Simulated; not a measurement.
# K3Sb2Al2, r2SCAN: a self-consistent calculation at fixed positions

Program: an electronic-structure code (development build), plane waves with its own PAW datasets. The cell is a known structure type with other elements put in, then strained and with its atoms displaced. It was generated, and needn't be a real material.

## Input

Lengths are in Å, energies in eV and positions fractional. Keys for the starting density, mixing and convergence are left out.

```yaml
crystal:
  lattice:
    - [-0.013109, -0.009114, 5.257662]
    - [4.309965, -0.066357, -0.010846]
    - [2.007087, 10.060795, -2.651806]
  atoms:
    - { symbol: K, position: [0.009026, 0.554298, 0.978954] }
    - { symbol: Sb, position: [0.361775, 0.568816, 0.75409] }
    - { symbol: Sb, position: [0.642768, 0.296497, 0.269266] }
    - { symbol: Al, position: [0.491687, 0.036675, 0.880618] }
    - { symbol: Al, position: [0.611837, 0.888088, 0.162964] }
    - { symbol: K, position: [0.212592, 0.858154, 0.321129] }
    - { symbol: K, position: [0.83726, 0.205434, 0.635551] }
kpoints:
  mp_grid: { grid: [4, 4, 2], shift: [0.0, 0.5, 0.5] }
magnetization:
  spin_polarized: false
scf:
  occupations: { method: fermi_dirac }
  lower_state_search: "off"
hamiltonian:
  pseudopotentials: { kind: paw }
  xc: r2scan
basis:
  ecutwfc: 500
```

## Result

- Free energy: -18707.2525 eV per cell, -2672.4646 eV per atom (its zero depends on the PAW datasets)
- Energy extrapolated to zero smearing: -18707.2257 eV per cell
- Valence electrons: 63
- k-points at the start of the run: 16
- Spin: not polarised

Electrons near each atom are the smooth valence density's integral over a sphere (radii in Å: K 1.40, Sb 1.40, Al 1.40). The spheres may overlap, only waves up to 11 Å⁻¹ are summed, and the values aren't ionic charges.

| Atom | Electrons |
|---|---|
| K 1 | 7.87 |
| Sb 2 | 13.32 |
| Sb 3 | 13.46 |
| Al 4 | 2.10 |
| Al 5 | 2.32 |
| K 6 | 7.91 |
| K 7 | 7.85 |

Long-wave Fourier components of the smooth valence density, as its integral over the cell times exp(-iG·r), in electrons:

| h k l | d, Å | Re | Im |
|---|---|---|---|
| 0 0 1 | 10.086 | 1.15 | -0.47 |
| 1 0 -1 | 5.092 | -6.75 | -4.11 |
| 1 0 0 | 5.083 | -6.37 | 0.02 |
| 0 0 2 | 5.043 | -23.2 | 4.07 |
| 0 1 0 | 4.240 | -11.5 | -4.63 |
| 0 1 1 | 4.187 | -13.0 | -4.44 |
| 1 0 -2 | 4.149 | 9.72 | 5.38 |
| 1 0 1 | 4.135 | 11.0 | -0.46 |
| 0 1 -1 | 3.679 | -1.34 | 14.7 |
| 0 1 2 | 3.578 | -2.40 | 3.65 |
| 0 0 3 | 3.362 | 16.9 | 6.32 |
| 1 -1 -1 | 3.341 | 22.2 | -8.13 |
| 1 1 0 | 3.324 | 21.6 | 6.24 |
| 1 0 -3 | 3.206 | 22.8 | -2.74 |

This state isn't known to be the ground state.
